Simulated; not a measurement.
# BrNC7H4, r2SCAN: a self-consistent calculation at fixed positions

Program: an electronic-structure code (development build), plane waves with its own PAW datasets. The cell is strained, with displaced atoms. It was generated, and needn't be a real material.

## Input

Lengths are in Å, energies in eV and positions fractional. Keys for the starting density, mixing and convergence are left out.

```yaml
crystal:
  lattice:
    - [4.614341, 4.171495, -0.010219]
    - [4.714348, -4.282308, -0.064496]
    - [0.11726, -0.026788, -4.003632]
  atoms:
    - { symbol: Br, position: [0.100991, 0.106644, 0.589045] }
    - { symbol: "N", position: [0.42268, 0.421731, 0.79682] }
    - { symbol: C, position: [0.665843, 0.663084, 0.05805] }
    - { symbol: C, position: [0.593814, 0.875565, 0.144923] }
    - { symbol: C, position: [0.86725, 0.589894, 0.146636] }
    - { symbol: H, position: [0.447258, 0.927424, 0.06672] }
    - { symbol: H, position: [0.926161, 0.445933, 0.071551] }
    - { symbol: C, position: [0.715981, 0.008369, 0.308392] }
    - { symbol: C, position: [0.008433, 0.718535, 0.302029] }
    - { symbol: H, position: [0.663552, 0.163958, 0.357444] }
    - { symbol: H, position: [0.162616, 0.650265, 0.349725] }
    - { symbol: C, position: [0.921048, 0.926017, 0.389427] }
    - { symbol: C, position: [0.531162, 0.535849, 0.894797] }
kpoints:
  mp_grid: { grid: [3, 3, 5], shift: [0.0, 0.5, 0.5] }
magnetization:
  spin_polarized: false
scf:
  occupations: { method: fermi_dirac }
  lower_state_search: "off"
hamiltonian:
  pseudopotentials: { kind: paw }
  xc: r2scan
basis:
  ecutwfc: 500
```

## Result

- Free energy: -5001.0411 eV per cell, -384.6955 eV per atom (its zero depends on the PAW datasets)
- Energy extrapolated to zero smearing: -5001.0411 eV per cell
- Valence electrons: 44
- k-points at the start of the run: 23
- Spin: not polarised

Electrons near each atom are the smooth valence density's integral over a sphere (radii in Å: Br 1.40, N 1.02, C 1.06, H 0.66). The spheres may overlap, only waves up to 11 Å⁻¹ are summed, and the values aren't ionic charges.

| Atom | Electrons |
|---|---|
| Br 1 | 6.24 |
| N 2 | 5.36 |
| C 3 | 4.91 |
| C 4 | 4.75 |
| C 5 | 4.83 |
| H 6 | 1.01 |
| H 7 | 0.99 |
| C 8 | 4.82 |
| C 9 | 4.64 |
| H 10 | 0.93 |
| H 11 | 0.94 |
| C 12 | 4.51 |
| C 13 | 5.11 |

Long-wave Fourier components of the smooth valence density, as its integral over the cell times exp(-iG·r), in electrons:

| h k l | d, Å | Re | Im |
|---|---|---|---|
| 0 1 0 | 6.335 | 0.61 | 7.25 |
| 1 0 0 | 6.190 | 0.59 | 7.66 |
| 1 1 0 | 4.660 | -0.93 | 2.63 |
| 1 -1 0 | 4.226 | 11.7 | 0.27 |
| 0 0 1 | 4.002 | 2.37 | -7.00 |
| 0 1 1 | 3.438 | -0.24 | -1.45 |
| 1 0 1 | 3.385 | -0.08 | -1.74 |
| 1 0 -1 | 3.338 | -17.7 | 9.67 |
| 0 1 -1 | 3.332 | -17.6 | 9.85 |
| 0 2 0 | 3.167 | 6.79 | -2.58 |
| 2 0 0 | 3.095 | 6.31 | -2.25 |
| 1 1 1 | 3.094 | -0.34 | 2.87 |
| 1 1 -1 | 2.982 | -7.79 | -11.9 |
| 1 2 0 | 2.938 | -1.99 | -3.46 |

This state isn't known to be the ground state.
